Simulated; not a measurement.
# NaO2Rh, PBE with spin-orbit coupling: a self-consistent calculation at fixed positions

Program: an electronic-structure code (development build), plane waves with its own PAW datasets. The cell is strained, with displaced atoms. It was generated, and needn't be a real material.

## Input

Lengths are in Å, energies in eV and positions fractional. Keys for the starting density, mixing and convergence are left out.

```yaml
crystal:
  lattice:
    - [3.123197, 0.068658, 0.085929]
    - [-1.502139, 2.768672, 0.06135]
    - [0.103964, -1.667366, 5.232869]
  atoms:
    - { symbol: Na, position: [0.994117, 0.989959, 0.991568] }
    - { symbol: O, position: [0.226091, 0.461378, 0.67449] }
    - { symbol: O, position: [0.771084, 0.520018, 0.309828] }
    - { symbol: Rh, position: [0.510482, 0.002539, 0.496097], spin: 1, spin_axis: [0.01893, -0.30354, 0.95263] }
kpoints:
  mp_grid: { grid: [6, 7, 4], shift: [0.0, 0.0, 0.0] }
magnetization:
  noncollinear: true
  spin_orbit: true
scf:
  occupations: { method: fermi_dirac }
hamiltonian:
  pseudopotentials: { kind: paw_fr }
  xc: pbe
basis:
  ecutwfc: 420
```

## Result

- Free energy: -9025.3190 eV per cell, -2256.3297 eV per atom (its zero depends on the PAW datasets)
- Energy extrapolated to zero smearing: -9025.3180 eV per cell
- Valence electrons: 38
- k-points at the start of the run: 168
- Spin: spinor wavefunctions, with every site's spin moment under 0.01 μB

Electrons near each atom are the smooth valence density's integral over a sphere (radii in Å: Na 1.40, O 0.95, Rh 1.40). The spheres may overlap, only waves up to 11 Å⁻¹ are summed, and the values aren't ionic charges.

| Atom | Electrons |
|---|---|
| Na 1 | 8.36 |
| O 2 | 5.66 |
| O 3 | 5.66 |
| Rh 4 | 16.60 |

Long-wave Fourier components of the smooth valence density, as the integral over the cell of the density times exp(-iG·r), in electrons:

| h k l | d, Å | Re | Im |
|---|---|---|---|
| 0 0 1 | 5.286 | -11.0 | -0.16 |
| 1 0 0 | 2.768 | -2.28 | 0.90 |
| 0 1 -1 | 2.719 | -1.45 | 0.47 |
| 0 1 0 | 2.699 | 7.93 | -0.23 |
| 0 0 2 | 2.643 | 10.2 | 0.59 |
| 1 -1 0 | 2.636 | -2.86 | 0.29 |
| 1 0 -1 | 2.551 | 7.74 | -0.62 |
| 1 -1 1 | 2.544 | 8.00 | -0.07 |
| 1 0 1 | 2.365 | 20.5 | 0.55 |
| 0 1 -2 | 2.209 | 18.8 | -0.95 |
| 1 -1 -1 | 2.209 | 19.4 | -1.62 |
| 0 1 1 | 2.178 | 1.74 | 1.00 |
| 1 -1 2 | 2.056 | 2.86 | 0.66 |
| 1 0 -2 | 2.006 | 2.47 | 0.06 |

This state isn't known to be the ground state.
